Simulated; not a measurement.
# I2RhSb, PBE: a self-consistent calculation at fixed positions

Program: an electronic-structure code (development build), plane waves with its own PAW datasets. The cell is a known structure type with other elements put in, then strained and with its atoms displaced. It was generated, and needn't be a real material.

## Input

Lengths are in Å, energies in eV and positions fractional. Keys for the starting density, mixing and convergence are left out.

```yaml
crystal:
  lattice:
    - [4.4406, 0.034679, 0.042189]
    - [-2.190267, 3.972135, 0.032784]
    - [-2.141393, 1.41408, 7.474833]
  atoms:
    - { symbol: I, position: [0.228354, 0.763793, 0.747768] }
    - { symbol: I, position: [0.741623, 0.23162, 0.248571] }
    - { symbol: Rh, position: [0.490128, 0.506925, 0.48355] }
    - { symbol: Sb, position: [0.986862, 0.031527, 0.010262] }
kpoints:
  mp_grid: { grid: [5, 5, 3], shift: [0.5, 0.0, 0.0] }
magnetization:
  spin_polarized: false
scf:
  occupations: { method: fermi_dirac }
  lower_state_search: "off"
hamiltonian:
  pseudopotentials: { kind: paw }
  xc: pbe
basis:
  ecutwfc: 420
```

## Result

- Free energy: -27910.3537 eV per cell, -6977.5884 eV per atom (its zero depends on the PAW datasets)
- Energy extrapolated to zero smearing: -27910.2658 eV per cell
- Valence electrons: 66
- k-points at the start of the run: 38
- Spin: not polarised

Electrons near each atom are the smooth valence density's integral over a sphere (radii in Å: I 1.40, Rh 1.40, Sb 1.40). The spheres may overlap, only waves up to 11 Å⁻¹ are summed, and the values aren't ionic charges.

| Atom | Electrons |
|---|---|
| I 1 | 14.96 |
| I 2 | 14.98 |
| Rh 3 | 15.77 |
| Sb 4 | 12.87 |

Long-wave Fourier components of the smooth valence density, as its integral over the cell times exp(-iG·r), in electrons:

| h k l | d, Å | Re | Im |
|---|---|---|---|
| 0 0 1 | 7.475 | -2.29 | -2.46 |
| 0 1 0 | 3.908 | 0.02 | -1.44 |
| 1 0 0 | 3.865 | -1.24 | 0.15 |
| 1 -1 -1 | 3.797 | -6.15 | 3.27 |
| 0 1 1 | 3.790 | -1.12 | -2.54 |
| 0 0 2 | 3.737 | -1.21 | 0.71 |
| 1 0 -1 | 3.654 | -0.85 | -0.96 |
| 1 -1 0 | 3.649 | -0.96 | 2.27 |
| 1 0 1 | 3.249 | 41.9 | 4.32 |
| 0 1 -1 | 3.209 | 41.5 | -2.83 |
| 1 -1 -2 | 3.172 | 40.4 | 3.70 |
| 0 1 2 | 3.021 | -4.24 | -4.70 |
| 1 -1 1 | 2.928 | 0.94 | -0.10 |
| 1 0 -2 | 2.903 | -2.72 | 3.27 |

This state isn't known to be the ground state.
